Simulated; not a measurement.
# B2Os3Lu, PBE: a self-consistent calculation at fixed positions

Program: an electronic-structure code (development build), plane waves with its own PAW datasets. The cell is strained, with displaced atoms. It was generated, and needn't be a real material.

## Input

Lengths are in Å, energies in eV and positions fractional. Keys for the starting density, mixing and convergence are left out.

```yaml
crystal:
  lattice:
    - [5.33089, 0.027132, -0.083923]
    - [-2.641948, 4.710599, 0.010086]
    - [-0.047138, -0.020674, 2.972225]
  atoms:
    - { symbol: B, position: [0.340104, 0.678514, 0.971029] }
    - { symbol: B, position: [0.65891, 0.318929, 0.054131] }
    - { symbol: Os, position: [0.4764, 0.011983, 0.513689] }
    - { symbol: Os, position: [0.481513, 0.476176, 0.510785] }
    - { symbol: Os, position: [0.000579, 0.508919, 0.466016] }
    - { symbol: Lu, position: [0.989065, 0.002877, 0.976143] }
kpoints:
  mp_grid: { grid: [4, 4, 6], shift: [0.0, 0.0, 0.0] }
magnetization:
  spin_polarized: false
scf:
  occupations: { method: fermi_dirac }
  lower_state_search: "off"
hamiltonian:
  pseudopotentials: { kind: paw }
  xc: pbe
basis:
  ecutwfc: 420
```

## Result

- Free energy: -49198.7727 eV per cell, -8199.7954 eV per atom (its zero depends on the PAW datasets)
- Energy extrapolated to zero smearing: -49198.7155 eV per cell
- Valence electrons: 79
- k-points at the start of the run: 52
- Spin: not polarised

Electrons near each atom are the smooth valence density's integral over a sphere (radii in Å: B 1.15, Os 1.40, Lu 1.40). The spheres may overlap, only waves up to 11 Å⁻¹ are summed, and the values aren't ionic charges.

| Atom | Electrons |
|---|---|
| B 1 | 3.46 |
| B 2 | 3.76 |
| Os 3 | 15.53 |
| Os 4 | 15.44 |
| Os 5 | 15.42 |
| Lu 6 | 23.08 |

Long-wave Fourier components of the smooth valence density, as its integral over the cell times exp(-iG·r), in electrons:

| h k l | d, Å | Re | Im |
|---|---|---|---|
| 0 1 0 | 4.724 | 6.71 | -2.53 |
| 1 0 0 | 4.661 | 6.30 | -1.91 |
| 1 -1 0 | 4.622 | 6.39 | -2.02 |
| 0 0 1 | 2.971 | -7.16 | 1.80 |
| 1 1 0 | 2.723 | 9.93 | 2.88 |
| 1 -2 0 | 2.700 | 10.5 | 1.60 |
| 2 -1 0 | 2.664 | 9.41 | 4.29 |
| 1 0 -1 | 2.545 | 21.1 | 3.38 |
| 0 1 -1 | 2.530 | 21.8 | -3.10 |
| 1 -1 -1 | 2.523 | 21.7 | -0.22 |
| 0 1 1 | 2.500 | 21.0 | 5.06 |
| 1 -1 1 | 2.476 | 20.1 | 7.33 |
| 1 0 1 | 2.467 | 21.5 | 2.63 |
| 0 2 0 | 2.362 | 33.1 | -0.34 |

This state isn't known to be the ground state.
